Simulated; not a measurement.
# F3Ca2Cu, a composed functional: a self-consistent calculation at fixed positions

Program: an electronic-structure code (development build), plane waves with its own PAW datasets. The cell is a known structure type with other elements put in, at an estimated volume. It was generated, and needn't be a real material.

## Input

Lengths are in Å, energies in eV and positions fractional. Keys for the starting density, mixing and convergence are left out.

```yaml
crystal:
  lattice:
    - [0.0, 0.0, 3.417901]
    - [0.0, -3.820553, 0.0]
    - [6.203337, 1.910276, -1.708951]
  atoms:
    - { symbol: F, position: [0.0, 0.0, 0.0] }
    - { symbol: Ca, position: [0.3521, 0.8521, 0.7042] }
    - { symbol: Ca, position: [0.6479, 0.1479, 0.2958] }
    - { symbol: Cu, position: [0.0, 0.5, 0.0], spin: 1.0 }
    - { symbol: F, position: [0.1547, 0.6547, 0.3094] }
    - { symbol: F, position: [0.8453, 0.3453, 0.6906] }
kpoints:
  mp_grid: { grid: [3, 3, 2], shift: [0, 0, 0] }
magnetization:
  spin_polarized: true
scf:
  occupations: { method: fermi_dirac }
hamiltonian:
  pseudopotentials: { kind: paw }
  xc: { preset: r2scan0, exx: 0.103 }
basis:
  ecutwfc: 500
```

## Result

The hybrid ran on the mesh above. Its free energy and density were then corrected to a 6×5×3 mesh, by adding the change that an r2SCAN run showed between the two meshes.

- Free energy: -12705.4253 eV per cell, -2117.5709 eV per atom (its zero depends on the PAW datasets)
- Valence electrons: 60
- k-points at the start of the run: 10
- Spin: collinear
- Total spin moment of the cell: about -0.1 μB

Electrons near each atom are the smooth valence density's integral over a sphere (radii in Å: F 0.96, Ca 1.40, Cu 1.40). The spheres may overlap, only waves up to 11 Å⁻¹ are summed, and the values aren't ionic charges. The spin moments are the program's own, from other spheres that don't overlap.

| Atom | Electrons | Spin moment, μB |
|---|---|---|
| F 1 | 6.83 | 0.03 |
| Ca 2 | 8.50 | -0.06 |
| Ca 3 | 8.50 | -0.06 |
| Cu 4 | 19.37 | 0.09 |
| F 5 | 6.78 | -0.01 |
| F 6 | 6.78 | -0.01 |

Long-wave Fourier components of the smooth valence density, as its integral over the cell times exp(-iG·r), in electrons:

| h k l | d, Å | Re | Im |
|---|---|---|---|
| 0 0 1 | 6.203 | 14.8 | 0.00 |
| 0 1 0 | 3.651 | -8.97 | 0.00 |
| 0 1 -1 | 3.651 | -8.96 | 0.00 |
| 1 0 0 | 3.295 | 20.0 | 0.00 |
| 1 0 -1 | 3.295 | 20.0 | 0.00 |
| 0 0 2 | 3.102 | 2.82 | 0.00 |
| 0 1 -2 | 2.806 | -8.65 | 0.00 |
| 0 1 1 | 2.806 | -8.64 | 0.00 |
| 1 0 -2 | 2.635 | 18.2 | 0.00 |
| 1 0 1 | 2.635 | 18.2 | 0.00 |
| 1 1 -1 | 2.547 | -28.0 | 0.00 |
| 1 -1 0 | 2.547 | -28.0 | 0.00 |
| 1 1 -2 | 2.356 | -2.20 | 0.00 |
| 1 1 0 | 2.356 | -2.20 | 0.00 |

This state isn't known to be the ground state.
